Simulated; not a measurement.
# Fe2Ga4O8, r2SCAN: a self-consistent calculation at fixed positions

Program: an electronic-structure code (development build), plane waves with its own PAW datasets. The cell is a known structure type with other elements put in, then strained and with its atoms displaced. It was generated, and needn't be a real material.

## Input

Lengths are in Å, energies in eV and positions fractional. Keys for the starting density, mixing and convergence are left out.

```yaml
crystal:
  lattice:
    - [0.094037, 4.223941, 4.381848]
    - [4.448437, 0.102273, 4.373611]
    - [4.528037, 4.295304, 0.022673]
  atoms:
    - { symbol: Fe, position: [0.120451, 0.130553, 0.121191] }
    - { symbol: Fe, position: [0.870456, 0.872674, 0.882609] }
    - { symbol: Ga, position: [0.501622, 0.501769, 0.493891] }
    - { symbol: Ga, position: [0.00311, 0.498986, 0.49233] }
    - { symbol: Ga, position: [0.499704, 0.496352, 0.997807] }
    - { symbol: Ga, position: [0.501038, 0.006665, 0.496117] }
    - { symbol: O, position: [0.256667, 0.270692, 0.26191] }
    - { symbol: O, position: [0.287809, 0.736698, 0.744399] }
    - { symbol: O, position: [0.267174, 0.254587, 0.712282] }
    - { symbol: O, position: [0.733208, 0.298888, 0.733992] }
    - { symbol: O, position: [0.703399, 0.260993, 0.270105] }
    - { symbol: O, position: [0.735494, 0.732304, 0.737905] }
    - { symbol: O, position: [0.260246, 0.713811, 0.264236] }
    - { symbol: O, position: [0.732429, 0.736677, 0.294949] }
kpoints:
  mp_grid: { grid: [4, 4, 4], shift: [0.5, 0.5, 0.5] }
magnetization:
  spin_polarized: false
scf:
  occupations: { method: cold, width: 0.0141 }
  lower_state_search: "off"
hamiltonian:
  pseudopotentials: { kind: paw }
  xc: r2scan
basis:
  ecutwfc: 500
```

## Result

- Free energy: -28679.2677 eV per cell, -2048.5191 eV per atom (its zero depends on the PAW datasets)
- Energy extrapolated to zero smearing: -28679.2677 eV per cell
- Valence electrons: 132
- k-points at the start of the run: 32
- Spin: not polarised

Electrons near each atom are the smooth valence density's integral over a sphere (radii in Å: Fe 1.40, Ga 1.40, O 0.95). The spheres may overlap, only waves up to 11 Å⁻¹ are summed, and the values aren't ionic charges.

| Atom | Electrons |
|---|---|
| Fe 1 | 15.31 |
| Fe 2 | 15.25 |
| Ga 3 | 12.44 |
| Ga 4 | 12.52 |
| Ga 5 | 12.51 |
| Ga 6 | 12.53 |
| O 7 | 5.73 |
| O 8 | 5.71 |
| O 9 | 5.73 |
| O 10 | 5.73 |
| O 11 | 5.74 |
| O 12 | 5.72 |
| O 13 | 5.71 |
| O 14 | 5.73 |

Long-wave Fourier components of the smooth valence density, as its integral over the cell times exp(-iG·r), in electrons:

| h k l | d, Å | Re | Im |
|---|---|---|---|
| 1 1 1 | 5.091 | 8.72 | 0.28 |
| 0 0 1 | 5.055 | -7.32 | -1.19 |
| 1 0 0 | 4.945 | -8.09 | 0.35 |
| 0 1 0 | 4.931 | -8.48 | -0.69 |
| 0 1 1 | 4.439 | 0.24 | 0.84 |
| 1 1 0 | 4.366 | -0.63 | 0.37 |
| 1 0 1 | 4.206 | 0.90 | -0.92 |
| 1 2 1 | 3.117 | -24.4 | -2.04 |
| 1 1 2 | 3.116 | -24.1 | 1.12 |
| 1 0 -1 | 3.108 | 24.3 | 0.51 |
| 2 1 1 | 3.040 | -23.9 | -0.21 |
| 0 1 -1 | 3.018 | 23.8 | 0.19 |
| 1 -1 0 | 2.994 | 23.8 | -0.07 |
| 1 2 2 | 2.694 | -31.1 | 0.33 |

This state isn't known to be the ground state.
